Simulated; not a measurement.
# W2N4, HSE06: a self-consistent calculation at fixed positions

Program: an electronic-structure code (development build), plane waves with its own PAW datasets. The cell is strained, with displaced atoms. It was generated, and needn't be a real material.

## Input

Lengths are in Å, energies in eV and positions fractional. Keys for the starting density, mixing and convergence are left out.

```yaml
crystal:
  lattice:
    - [4.483761, 2.504774, 0.04054]
    - [-1.48477, 2.487771, -0.080109]
    - [1.608697, 0.72583, 5.576213]
  atoms:
    - { symbol: W, position: [0.003968, 0.0043, 0.996356], spin: 1.0 }
    - { symbol: W, position: [0.501114, 0.482294, 0.002969], spin: -1.0 }
    - { symbol: "N", position: [0.325564, 0.507874, 0.519696] }
    - { symbol: "N", position: [0.813331, 0.990567, 0.534774] }
    - { symbol: "N", position: [0.170986, 0.004806, 0.467114] }
    - { symbol: "N", position: [0.684322, 0.502618, 0.466692] }
kpoints:
  mp_grid: { grid: [4, 6, 3], shift: [0, 0, 0] }
magnetization:
  spin_polarized: true
scf:
  occupations: { method: fermi_dirac }
hamiltonian:
  pseudopotentials: { kind: paw }
  xc: hse06
basis:
  ecutwfc: 420
```

## Result

- Free energy: -22286.2191 eV per cell, -3714.3699 eV per atom (its zero depends on the PAW datasets)
- Energy extrapolated to zero smearing: -22286.1684 eV per cell
- Valence electrons: 48
- k-points at the start of the run: 38
- Spin: collinear
- Total spin moment of the cell: about 0.2 μB

Electrons near each atom are the smooth valence density's integral over a sphere (radii in Å: W 1.40, N 1.02). The spheres may overlap, only waves up to 11 Å⁻¹ are summed, and the values aren't ionic charges. The spin moments are the program's own, from other spheres that don't overlap.

| Atom | Electrons | Spin moment, μB |
|---|---|---|
| W 1 | 11.98 | 1.09 |
| W 2 | 11.98 | -1.04 |
| N 3 | 4.55 | 0.09 |
| N 4 | 4.62 | 0.05 |
| N 5 | 4.56 | -0.02 |
| N 6 | 4.61 | 0.00 |

Long-wave Fourier components of the smooth valence density, as its integral over the cell times exp(-iG·r), in electrons:

| h k l | d, Å | Re | Im |
|---|---|---|---|
| 0 0 1 | 5.556 | 5.53 | -0.27 |
| 1 0 0 | 4.886 | 0.01 | 0.09 |
| 1 0 1 | 4.400 | -0.30 | 0.08 |
| 1 0 -1 | 3.212 | 0.27 | -0.68 |
| 0 1 0 | 2.893 | 0.02 | -0.68 |
| 1 0 2 | 2.815 | 0.41 | 0.38 |
| 0 0 2 | 2.778 | 24.4 | 0.48 |
| 0 1 -1 | 2.625 | 0.17 | -1.64 |
| 2 0 1 | 2.542 | 16.3 | -0.17 |
| 0 1 1 | 2.510 | 0.04 | -0.52 |
| 1 -1 0 | 2.501 | 15.8 | -0.54 |
| 1 -1 1 | 2.478 | 4.37 | -0.86 |
| 1 1 0 | 2.478 | 15.3 | 0.27 |
| 2 0 0 | 2.443 | 4.06 | -0.45 |

This state isn't known to be the ground state.
